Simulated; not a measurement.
# Fe5Y, PBE: a self-consistent calculation at fixed positions

Program: an electronic-structure code (development build), plane waves with its own PAW datasets. The cell is strained, with displaced atoms. It was generated, and needn't be a real material.

## Input

Lengths are in Å, energies in eV and positions fractional. Keys for the starting density, mixing and convergence are left out.

```yaml
crystal:
  lattice:
    - [2.424373, 4.195082, -0.001587]
    - [-2.422725, 4.19413, -0.000519]
    - [-0.00089, -0.001014, 4.03928]
  atoms:
    - { symbol: Fe, position: [0.425116, 0.572996, 0.576503] }
    - { symbol: Fe, position: [0.517431, 0.996885, 0.502293] }
    - { symbol: Fe, position: [0.972961, 0.47416, 0.531305] }
    - { symbol: "Y", position: [0.956814, 0.026789, 0.07275] }
    - { symbol: Fe, position: [0.331861, 0.351154, 0.971487] }
    - { symbol: Fe, position: [0.696025, 0.722829, 0.954829] }
kpoints:
  mp_grid: { grid: [4, 4, 5], shift: [0.0, 0.0, 0.5] }
magnetization:
  spin_polarized: false
scf:
  occupations: { method: fermi_dirac }
  lower_state_search: "off"
hamiltonian:
  pseudopotentials: { kind: paw }
  xc: pbe
basis:
  ecutwfc: 420
```

## Result

- Free energy: -26248.6174 eV per cell, -4374.7696 eV per atom (its zero depends on the PAW datasets)
- Energy extrapolated to zero smearing: -26248.3958 eV per cell
- Valence electrons: 91
- k-points at the start of the run: 42
- Spin: not polarised

Electrons near each atom are the smooth valence density's integral over a sphere (radii in Å: Fe 1.40, Y 1.40). The spheres may overlap, only waves up to 11 Å⁻¹ are summed, and the values aren't ionic charges.

| Atom | Electrons |
|---|---|
| Fe 1 | 16.15 |
| Fe 2 | 16.22 |
| Fe 3 | 16.18 |
| Y 4 | 9.17 |
| Fe 5 | 16.17 |
| Fe 6 | 16.37 |

Long-wave Fourier components of the smooth valence density, as its integral over the cell times exp(-iG·r), in electrons:

| h k l | d, Å | Re | Im |
|---|---|---|---|
| 1 0 0 | 4.198 | -16.0 | 0.61 |
| 0 1 0 | 4.196 | -14.8 | 5.22 |
| 1 1 0 | 4.195 | -22.4 | 3.43 |
| 0 0 1 | 4.039 | -5.78 | 11.8 |
| 1 0 -1 | 2.912 | 3.22 | 10.1 |
| 1 1 -1 | 2.910 | 1.67 | 10.7 |
| 0 1 1 | 2.910 | 0.88 | -12.5 |
| 0 1 -1 | 2.910 | 8.51 | 8.76 |
| 1 0 1 | 2.910 | 5.92 | -3.64 |
| 1 1 1 | 2.909 | 2.83 | 4.92 |
| 1 -1 0 | 2.424 | 9.39 | 13.6 |
| 2 1 0 | 2.423 | 13.1 | -17.3 |
| 1 2 0 | 2.422 | 9.68 | -0.48 |
| 2 0 0 | 2.099 | 13.3 | 11.7 |

This state isn't known to be the ground state.
